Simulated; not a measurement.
# CdCrF6, r2SCAN with spin-orbit coupling: a self-consistent calculation at fixed positions

Program: an electronic-structure code (development build), plane waves with its own PAW datasets. The cell is strained, with displaced atoms. It was generated, and needn't be a real material.

## Input

Lengths are in Å, energies in eV and positions fractional. Keys for the starting density, mixing and convergence are left out.

```yaml
crystal:
  lattice:
    - [2.6385, 4.58909, -0.001627]
    - [-2.663563, 4.60356, 0.015213]
    - [-0.007017, -3.057057, 4.795269]
  atoms:
    - { symbol: Cd, position: [0.516352, 0.49514, 0.508503] }
    - { symbol: Cr, position: [0.985752, 0.991916, 0.981891] }
    - { symbol: F, position: [0.21049, 0.648254, 0.769083] }
    - { symbol: F, position: [0.933933, 0.219163, 0.782801] }
    - { symbol: F, position: [0.618043, 0.916261, 0.771563] }
    - { symbol: F, position: [0.763255, 0.376781, 0.233309] }
    - { symbol: F, position: [0.076281, 0.769396, 0.212039] }
    - { symbol: F, position: [0.374031, 0.072712, 0.213943] }
kpoints:
  mp_grid: { grid: [4, 4, 4], shift: [0.5, 0.0, 0.5] }
magnetization:
  noncollinear: true
  spin_orbit: true
scf:
  occupations: { method: fermi_dirac }
hamiltonian:
  pseudopotentials: { kind: paw_fr }
  xc: r2scan
basis:
  ecutwfc: 500
```

## Result

- Free energy: -16501.7121 eV per cell, -2062.7140 eV per atom (its zero depends on the PAW datasets)
- Energy extrapolated to zero smearing: -16501.5307 eV per cell
- Valence electrons: 76
- k-points at the start of the run: 32
- Spin: spinor wavefunctions, with every site's spin moment under 0.01 μB

Electrons near each atom are the smooth valence density's integral over a sphere (radii in Å: Cd 1.40, Cr 1.40, F 0.96). The spheres may overlap, only waves up to 11 Å⁻¹ are summed, and the values aren't ionic charges.

| Atom | Electrons |
|---|---|
| Cd 1 | 18.47 |
| Cr 2 | 14.18 |
| F 3 | 6.71 |
| F 4 | 6.71 |
| F 5 | 6.71 |
| F 6 | 6.69 |
| F 7 | 6.68 |
| F 8 | 6.67 |

Long-wave Fourier components of the smooth valence density, as its integral over the cell times exp(-iG·r), in electrons:

| h k l | d, Å | Re | Im |
|---|---|---|---|
| 0 0 1 | 4.800 | 1.28 | 2.19 |
| 0 1 0 | 4.394 | -0.33 | 1.15 |
| 1 1 -1 | 4.375 | -1.91 | 0.83 |
| 1 0 0 | 4.361 | -0.78 | 2.20 |
| 1 1 0 | 3.879 | 28.4 | -0.33 |
| 1 0 -1 | 3.873 | 28.2 | -2.59 |
| 0 1 -1 | 3.866 | 30.0 | -0.26 |
| 0 1 1 | 2.845 | 20.2 | 2.21 |
| 1 1 -2 | 2.830 | 18.2 | -0.46 |
| 1 0 1 | 2.825 | 20.9 | -0.02 |
| 1 2 -1 | 2.659 | 6.87 | 0.49 |
| 1 -1 0 | 2.651 | 6.05 | -2.52 |
| 2 1 -1 | 2.647 | 5.88 | -1.08 |
| 1 1 1 | 2.444 | -5.89 | 3.22 |

A later search on this cell and these settings reached a state 187 meV per atom lower, so the state above isn't the ground state.
